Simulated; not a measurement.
# NaV3, HSE06: a self-consistent calculation at fixed positions

Program: an electronic-structure code (development build), plane waves with its own PAW datasets. The cell is a known structure type with other elements put in, at an estimated volume. It was generated, and needn't be a real material.

## Input

Lengths are in Å, energies in eV and positions fractional. Keys for the starting density, mixing and convergence are left out.

```yaml
crystal:
  lattice:
    - [4.854631, 0.0, 0.0]
    - [0.0, 4.854631, 0.0]
    - [0.0, 0.0, 4.854631]
  atoms:
    - { symbol: Na, position: [0.0, 0.0, 0.0] }
    - { symbol: V, position: [0.5, 0.0, 0.5] }
    - { symbol: V, position: [0.0, 0.5, 0.5] }
    - { symbol: V, position: [0.5, 0.5, 0.0] }
kpoints:
  mp_grid: { grid: [2, 2, 2], shift: [0, 0, 0] }
magnetization:
  spin_polarized: false
scf:
  occupations: { method: fermi_dirac }
hamiltonian:
  pseudopotentials: { kind: paw }
  xc: hse06
basis:
  ecutwfc: 420
```

## Result

The hybrid ran on the mesh above. Its free energy and density were then corrected to a 4×4×4 mesh, by adding the change that a PBE run showed between the two meshes.

- Free energy: -10209.1449 eV per cell, -2552.2862 eV per atom (its zero depends on the PAW datasets)
- Valence electrons: 48
- k-points at the start of the run: 4
- Spin: not polarised

Electrons near each atom are the smooth valence density's integral over a sphere (radii in Å: Na 1.40, V 1.40). The spheres may overlap, only waves up to 11 Å⁻¹ are summed, and the values aren't ionic charges.

| Atom | Electrons |
|---|---|
| Na 1 | 8.31 |
| V 2 | 11.42 |
| V 3 | 11.42 |
| V 4 | 11.42 |

Long-wave Fourier components of the smooth valence density, as its integral over the cell times exp(-iG·r), in electrons:

| h k l | d, Å | Re | Im |
|---|---|---|---|
| 0 0 1 | 4.855 | -2.92 | 0.00 |
| 0 1 0 | 4.855 | -2.92 | 0.00 |
| 1 0 0 | 4.855 | -2.92 | 0.00 |
| 0 1 1 | 3.433 | -1.88 | 0.00 |
| 0 1 -1 | 3.433 | -1.88 | 0.00 |
| 1 0 1 | 3.433 | -1.88 | 0.00 |
| 1 0 -1 | 3.433 | -1.88 | 0.00 |
| 1 1 0 | 3.433 | -1.88 | 0.00 |
| 1 -1 0 | 3.433 | -1.88 | 0.00 |
| 1 1 1 | 2.803 | 29.7 | 0.00 |
| 1 1 -1 | 2.803 | 29.7 | 0.00 |
| 1 -1 1 | 2.803 | 29.7 | 0.00 |
| 1 -1 -1 | 2.803 | 29.7 | 0.00 |
| 0 0 2 | 2.427 | 26.8 | 0.00 |

A later search on this cell and these settings reached a state 252 meV per atom lower, so the state above isn't the ground state.
